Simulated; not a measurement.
# Tl6I2F2, BLYP: a self-consistent calculation at fixed positions

Program: an electronic-structure code (development build), plane waves with its own PAW datasets. The cell is a known structure type with other elements put in, at an estimated volume. It was generated, and needn't be a real material.

## Input

Lengths are in Å, energies in eV and positions fractional. Keys for the starting density, mixing and convergence are left out.

```yaml
crystal:
  lattice:
    - [3.601435, 6.237868, 0.0]
    - [-3.601435, 6.237868, 0.0]
    - [0.0, 0.0, 6.409882]
  atoms:
    - { symbol: Tl, position: [0.16078, 0.16078, 0.25] }
    - { symbol: Tl, position: [0.83922, 0.32156, 0.75] }
    - { symbol: Tl, position: [0.67844, 0.16078, 0.25] }
    - { symbol: Tl, position: [0.83922, 0.83922, 0.75] }
    - { symbol: Tl, position: [0.16078, 0.67844, 0.25] }
    - { symbol: Tl, position: [0.32156, 0.83922, 0.75] }
    - { symbol: I, position: [0.66667, 0.66666, 0.25] }
    - { symbol: I, position: [0.33333, 0.33334, 0.75] }
    - { symbol: F, position: [0.0, 0.0, 0.0] }
    - { symbol: F, position: [0.0, 0.0, 0.5] }
kpoints:
  mp_grid: { grid: [3, 3, 3], shift: [0.0, 0.0, 0.5] }
magnetization:
  spin_polarized: false
scf:
  occupations: { method: fermi_dirac }
  lower_state_search: "off"
hamiltonian:
  pseudopotentials: { kind: paw }
  xc: blyp
basis:
  ecutwfc: 420
```

## Result

- Free energy: -85517.3471 eV per cell, -8551.7347 eV per atom (its zero depends on the PAW datasets)
- Energy extrapolated to zero smearing: -85517.2427 eV per cell
- Valence electrons: 126
- k-points at the start of the run: 6
- Spin: not polarised

Electrons near each atom are the smooth valence density's integral over a sphere (radii in Å: Tl 1.40, I 1.40, F 0.96). The spheres may overlap, only waves up to 11 Å⁻¹ are summed, and the values aren't ionic charges.

| Atom | Electrons |
|---|---|
| Tl 1 | 11.21 |
| Tl 2 | 11.21 |
| Tl 3 | 11.21 |
| Tl 4 | 11.21 |
| Tl 5 | 11.21 |
| Tl 6 | 11.21 |
| I 7 | 15.09 |
| I 8 | 15.09 |
| F 9 | 6.69 |
| F 10 | 6.69 |

Long-wave Fourier components of the smooth valence density, as its integral over the cell times exp(-iG·r), in electrons:

| h k l | d, Å | Re | Im |
|---|---|---|---|
| 1 0 0 | 6.238 | 12.1 | 0.00 |
| 0 1 0 | 6.238 | 12.1 | 0.00 |
| 1 1 0 | 6.238 | 12.1 | 0.00 |
| 0 1 1 | 4.470 | 7.78 | 0.00 |
| 0 1 -1 | 4.470 | -7.78 | 0.00 |
| 1 0 1 | 4.470 | 7.78 | 0.00 |
| 1 0 -1 | 4.470 | -7.78 | 0.00 |
| 1 1 1 | 4.470 | -7.78 | 0.00 |
| 1 1 -1 | 4.470 | 7.78 | 0.00 |
| 1 -1 0 | 3.601 | 19.1 | 0.00 |
| 2 1 0 | 3.601 | 19.1 | 0.00 |
| 1 2 0 | 3.601 | 19.1 | 0.00 |
| 0 0 2 | 3.205 | -54.4 | 0.00 |
| 2 0 0 | 3.119 | -20.8 | 0.00 |

This state isn't known to be the ground state.
